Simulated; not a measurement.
# Mn3ZnN, a composed functional: a self-consistent calculation at fixed positions

Program: an electronic-structure code (development build), plane waves with its own PAW datasets. The cell is strained, with displaced atoms. It was generated, and needn't be a real material.

## Input

Lengths are in Å, energies in eV and positions fractional. Keys for the starting density, mixing and convergence are left out.

```yaml
crystal:
  lattice:
    - [3.901897, -0.010258, 0.039702]
    - [-0.010258, 4.010794, 0.024975]
    - [0.039702, 0.024975, 3.902536]
  atoms:
    - { symbol: Mn, position: [0.979539, 0.515861, 0.465661], spin: 4.5 }
    - { symbol: Mn, position: [0.50946, 0.022807, 0.505611], spin: 4.5 }
    - { symbol: Mn, position: [0.499921, 0.520246, 0.985237], spin: 4.5 }
    - { symbol: Zn, position: [0.042079, 0.026183, 0.973787], spin: 0.0 }
    - { symbol: "N", position: [0.510355, 0.534851, 0.550893], spin: 0.0 }
kpoints:
  mp_grid: { grid: [5, 5, 5], shift: [0, 0, 0] }
magnetization:
  spin_polarized: true
scf:
  occupations: { method: fermi_dirac }
hamiltonian:
  pseudopotentials: { kind: paw }
  xc: { exchange: pbe, correlation: pbe, exx: { coeff: 0.11 } }
basis:
  ecutwfc: 420
```

## Result

- Free energy: -15398.2603 eV per cell, -3079.6521 eV per atom (its zero depends on the PAW datasets)
- Energy extrapolated to zero smearing: -15398.2331 eV per cell
- Valence electrons: 62
- k-points at the start of the run: 63
- Spin: collinear
- Total spin moment of the cell: about 3.3 μB

Electrons near each atom are the smooth valence density's integral over a sphere (radii in Å: Mn 1.40, Zn 1.40, N 1.02). The spheres may overlap, only waves up to 11 Å⁻¹ are summed, and the values aren't ionic charges. The spin moments are the program's own, from other spheres that don't overlap.

| Atom | Electrons | Spin moment, μB |
|---|---|---|
| Mn 1 | 14.80 | -2.89 |
| Mn 2 | 14.69 | 3.10 |
| Mn 3 | 15.18 | 2.57 |
| Zn 4 | 11.43 | -0.05 |
| N 5 | 5.30 | -0.03 |

Long-wave Fourier components of the smooth valence density, as its integral over the cell times exp(-iG·r), in electrons:

| h k l | d, Å | Re | Im |
|---|---|---|---|
| 0 1 0 | 4.011 | -6.27 | 0.28 |
| 0 0 1 | 3.902 | -5.88 | 1.81 |
| 1 0 0 | 3.901 | -6.59 | -0.01 |
| 0 1 1 | 2.814 | 0.99 | 1.59 |
| 1 -1 0 | 2.804 | 1.51 | -2.15 |
| 1 1 0 | 2.789 | 0.63 | -3.84 |
| 1 0 1 | 2.787 | 1.65 | -7.28 |
| 0 1 -1 | 2.779 | 0.70 | -2.11 |
| 1 0 -1 | 2.731 | 0.55 | -0.99 |
| 1 1 1 | 2.295 | 29.8 | -0.57 |
| 1 -1 1 | 2.283 | 28.9 | 6.82 |
| 1 -1 -1 | 2.271 | 29.7 | -1.62 |
| 1 1 -1 | 2.244 | 27.8 | -8.75 |
| 0 2 0 | 2.005 | 29.9 | -8.49 |

This state isn't known to be the ground state.
